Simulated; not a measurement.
# Zn6Si3Pr2, PBE: a self-consistent calculation at fixed positions

Program: an electronic-structure code (development build), plane waves with its own PAW datasets. The cell is a known structure type with other elements put in, then strained and with its atoms displaced. It was generated, and needn't be a real material.

## Input

Lengths are in Å, energies in eV and positions fractional. Keys for the starting density, mixing and convergence are left out.

```yaml
crystal:
  lattice:
    - [7.842499, 0.008273, -0.090012]
    - [-3.914085, 6.559667, -0.013687]
    - [-0.048453, -0.036482, 3.922806]
  atoms:
    - { symbol: Zn, position: [0.180448, 0.024524, 0.006254] }
    - { symbol: Zn, position: [0.828267, 0.803561, 0.952015] }
    - { symbol: Zn, position: [0.985222, 0.168843, 0.032009] }
    - { symbol: Si, position: [0.389996, 0.975496, 0.497229] }
    - { symbol: Si, position: [0.617899, 0.642833, 0.474908] }
    - { symbol: Si, position: [0.012267, 0.363186, 0.50702] }
    - { symbol: Pr, position: [0.298498, 0.654726, 0.005759] }
    - { symbol: Pr, position: [0.656013, 0.332037, 0.932663] }
    - { symbol: Zn, position: [0.690872, 0.977642, 0.516064] }
    - { symbol: Zn, position: [0.331407, 0.313646, 0.482049] }
    - { symbol: Zn, position: [0.998176, 0.719104, 0.489909] }
kpoints:
  mp_grid: { grid: [3, 3, 5], shift: [0.0, 0.0, 0.5] }
magnetization:
  spin_polarized: false
scf:
  occupations: { method: fermi_dirac }
  lower_state_search: "off"
hamiltonian:
  pseudopotentials: { kind: paw }
  xc: pbe
basis:
  ecutwfc: 420
```

## Result

- Free energy: -35692.6495 eV per cell, -3244.7863 eV per atom (its zero depends on the PAW datasets)
- Energy extrapolated to zero smearing: -35692.1919 eV per cell
- Valence electrons: 110
- k-points at the start of the run: 23
- Spin: not polarised

Electrons near each atom are the smooth valence density's integral over a sphere (radii in Å: Zn 1.40, Si 1.40, Pr 1.40). The spheres may overlap, only waves up to 11 Å⁻¹ are summed, and the values aren't ionic charges.

| Atom | Electrons |
|---|---|
| Zn 1 | 11.45 |
| Zn 2 | 11.67 |
| Zn 3 | 11.61 |
| Si 4 | 3.40 |
| Si 5 | 3.55 |
| Si 6 | 3.41 |
| Pr 7 | 10.48 |
| Pr 8 | 10.43 |
| Zn 9 | 11.47 |
| Zn 10 | 11.35 |
| Zn 11 | 11.25 |

Long-wave Fourier components of the smooth valence density, as its integral over the cell times exp(-iG·r), in electrons:

| h k l | d, Å | Re | Im |
|---|---|---|---|
| 1 0 0 | 6.737 | 11.7 | 0.06 |
| 1 -1 0 | 6.726 | 15.0 | -1.85 |
| 0 1 0 | 6.563 | 12.2 | 1.39 |
| 0 0 1 | 3.921 | 8.35 | 2.48 |
| 2 -1 0 | 3.920 | 1.61 | -5.75 |
| 1 1 0 | 3.824 | 1.13 | 13.3 |
| 1 -2 0 | 3.818 | 1.93 | 10.1 |
| 1 0 -1 | 3.434 | 17.5 | 0.64 |
| 1 -1 -1 | 3.404 | 3.08 | 0.19 |
| 0 1 -1 | 3.394 | 8.07 | -2.79 |
| 1 -1 1 | 3.372 | 8.71 | -1.19 |
| 2 0 0 | 3.368 | -10.1 | 1.48 |
| 2 -2 0 | 3.363 | -12.2 | -7.99 |
| 1 0 1 | 3.346 | 4.27 | -3.83 |

This state isn't known to be the ground state.
